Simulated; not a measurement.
# Rh3BTb, r2SCAN: a self-consistent calculation at fixed positions

Program: an electronic-structure code (development build), plane waves with its own PAW datasets. The cell is a known structure type with other elements put in, at an estimated volume. It was generated, and needn't be a real material.

## Input

Lengths are in Å, energies in eV and positions fractional. Keys for the starting density, mixing and convergence are left out.

```yaml
crystal:
  lattice:
    - [3.789131, 0.0, 0.0]
    - [0.0, 3.789131, 0.0]
    - [0.0, 0.0, 4.800198]
  atoms:
    - { symbol: Rh, position: [0.0, 0.5, 0.5] }
    - { symbol: Rh, position: [0.5, 0.0, 0.5] }
    - { symbol: B, position: [0.5, 0.5, 0.665] }
    - { symbol: Tb, position: [0.0, 0.0, 0.0] }
    - { symbol: Rh, position: [0.5, 0.5, 0.1076] }
kpoints:
  mp_grid: { grid: [5, 5, 4], shift: [0.5, 0.5, 0.5] }
magnetization:
  spin_polarized: false
scf:
  occupations: { method: fermi_dirac, width: 0.0767 }
  lower_state_search: "off"
hamiltonian:
  pseudopotentials: { kind: paw }
  xc: r2scan
basis:
  ecutwfc: 500
```

## Result

- Free energy: -29355.8178 eV per cell, -5871.1636 eV per atom (its zero depends on the PAW datasets)
- Energy extrapolated to zero smearing: -29355.7760 eV per cell
- Valence electrons: 73
- k-points at the start of the run: 12
- Spin: not polarised

Electrons near each atom are the smooth valence density's integral over a sphere (radii in Å: Rh 1.40, B 1.15, Tb 1.40). The spheres may overlap, only waves up to 11 Å⁻¹ are summed, and the values aren't ionic charges.

| Atom | Electrons |
|---|---|
| Rh 1 | 16.77 |
| Rh 2 | 16.77 |
| B 3 | 3.41 |
| Tb 4 | 17.06 |
| Rh 5 | 16.67 |

Long-wave Fourier components of the smooth valence density, as its integral over the cell times exp(-iG·r), in electrons:

| h k l | d, Å | Re | Im |
|---|---|---|---|
| 0 0 1 | 4.800 | -3.06 | -6.88 |
| 0 1 0 | 3.789 | -0.88 | 0.00 |
| 1 0 0 | 3.789 | -0.88 | 0.00 |
| 0 1 1 | 2.974 | 3.82 | 5.47 |
| 0 1 -1 | 2.974 | 3.82 | -5.47 |
| 1 0 1 | 2.974 | 3.82 | 5.47 |
| 1 0 -1 | 2.974 | 3.82 | -5.47 |
| 1 1 0 | 2.679 | 1.99 | 0.00 |
| 1 -1 0 | 2.679 | 1.99 | 0.00 |
| 0 0 2 | 2.400 | 28.0 | -9.26 |
| 1 1 1 | 2.340 | 31.9 | -4.50 |
| 1 1 -1 | 2.340 | 31.9 | 4.50 |
| 1 -1 1 | 2.340 | 31.9 | -4.50 |
| 1 -1 -1 | 2.340 | 31.9 | 4.50 |

A later search on this cell and these settings reached a state 103 meV per atom lower, so the state above isn't the ground state.
